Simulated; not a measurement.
# C4Cr8, PBE: a self-consistent calculation at fixed positions

Program: an electronic-structure code (development build), plane waves with its own PAW datasets. The cell is a known structure type with other elements put in, then strained and with its atoms displaced. It was generated, and needn't be a real material.

## Input

Lengths are in Å, energies in eV and positions fractional. Keys for the starting density, mixing and convergence are left out.

```yaml
crystal:
  lattice:
    - [8.74452, 0.053518, -0.066025]
    - [0.029531, 4.819997, 0.04877]
    - [-0.019328, 0.025873, 2.607904]
  atoms:
    - { symbol: C, position: [0.087333, 0.389402, 0.31929] }
    - { symbol: C, position: [0.904312, 0.643737, 0.762295] }
    - { symbol: C, position: [0.598378, 0.090066, 0.731641] }
    - { symbol: C, position: [0.387487, 0.886724, 0.266097] }
    - { symbol: Cr, position: [0.058398, 0.774905, 0.22957] }
    - { symbol: Cr, position: [0.938409, 0.194823, 0.804161] }
    - { symbol: Cr, position: [0.567087, 0.711508, 0.703734] }
    - { symbol: Cr, position: [0.430072, 0.300173, 0.221907] }
    - { symbol: Cr, position: [0.726557, 0.357722, 0.265353] }
    - { symbol: Cr, position: [0.277983, 0.645074, 0.76883] }
    - { symbol: Cr, position: [0.210776, 0.134501, 0.698971] }
    - { symbol: Cr, position: [0.767588, 0.869095, 0.273351] }
kpoints:
  mp_grid: { grid: [2, 4, 7], shift: [0.5, 0.5, 0.5] }
magnetization:
  spin_polarized: false
scf:
  occupations: { method: fermi_dirac }
  lower_state_search: "off"
hamiltonian:
  pseudopotentials: { kind: paw }
  xc: pbe
basis:
  ecutwfc: 420
```

## Result

- Free energy: -28019.3235 eV per cell, -2334.9436 eV per atom (its zero depends on the PAW datasets)
- Energy extrapolated to zero smearing: -28019.1426 eV per cell
- Valence electrons: 128
- k-points at the start of the run: 28
- Spin: not polarised

Electrons near each atom are the smooth valence density's integral over a sphere (radii in Å: C 1.06, Cr 1.40). The spheres may overlap, only waves up to 11 Å⁻¹ are summed, and the values aren't ionic charges.

| Atom | Electrons |
|---|---|
| C 1 | 4.01 |
| C 2 | 3.93 |
| C 3 | 3.93 |
| C 4 | 3.92 |
| Cr 5 | 14.74 |
| Cr 6 | 14.34 |
| Cr 7 | 14.53 |
| Cr 8 | 14.15 |
| Cr 9 | 14.20 |
| Cr 10 | 14.48 |
| Cr 11 | 14.42 |
| Cr 12 | 14.57 |

Long-wave Fourier components of the smooth valence density, as its integral over the cell times exp(-iG·r), in electrons:

| h k l | d, Å | Re | Im |
|---|---|---|---|
| 1 0 0 | 8.743 | 1.37 | 0.31 |
| 0 1 0 | 4.819 | 1.32 | 1.62 |
| 2 0 0 | 4.372 | -7.32 | -1.43 |
| 1 1 0 | 4.243 | 8.29 | 0.54 |
| 1 -1 0 | 4.198 | 8.45 | 2.55 |
| 2 1 0 | 3.258 | 10.2 | -0.76 |
| 2 -1 0 | 3.218 | -12.5 | -1.31 |
| 3 0 0 | 2.914 | 3.35 | -2.02 |
| 0 0 1 | 2.607 | -1.96 | -0.83 |
| 1 0 -1 | 2.509 | -11.8 | -1.28 |
| 3 1 0 | 2.508 | -8.56 | 4.70 |
| 1 0 1 | 2.488 | 18.4 | -0.43 |
| 3 -1 0 | 2.480 | -3.21 | -1.38 |
| 0 2 0 | 2.409 | -31.6 | -1.38 |

This state isn't known to be the ground state.
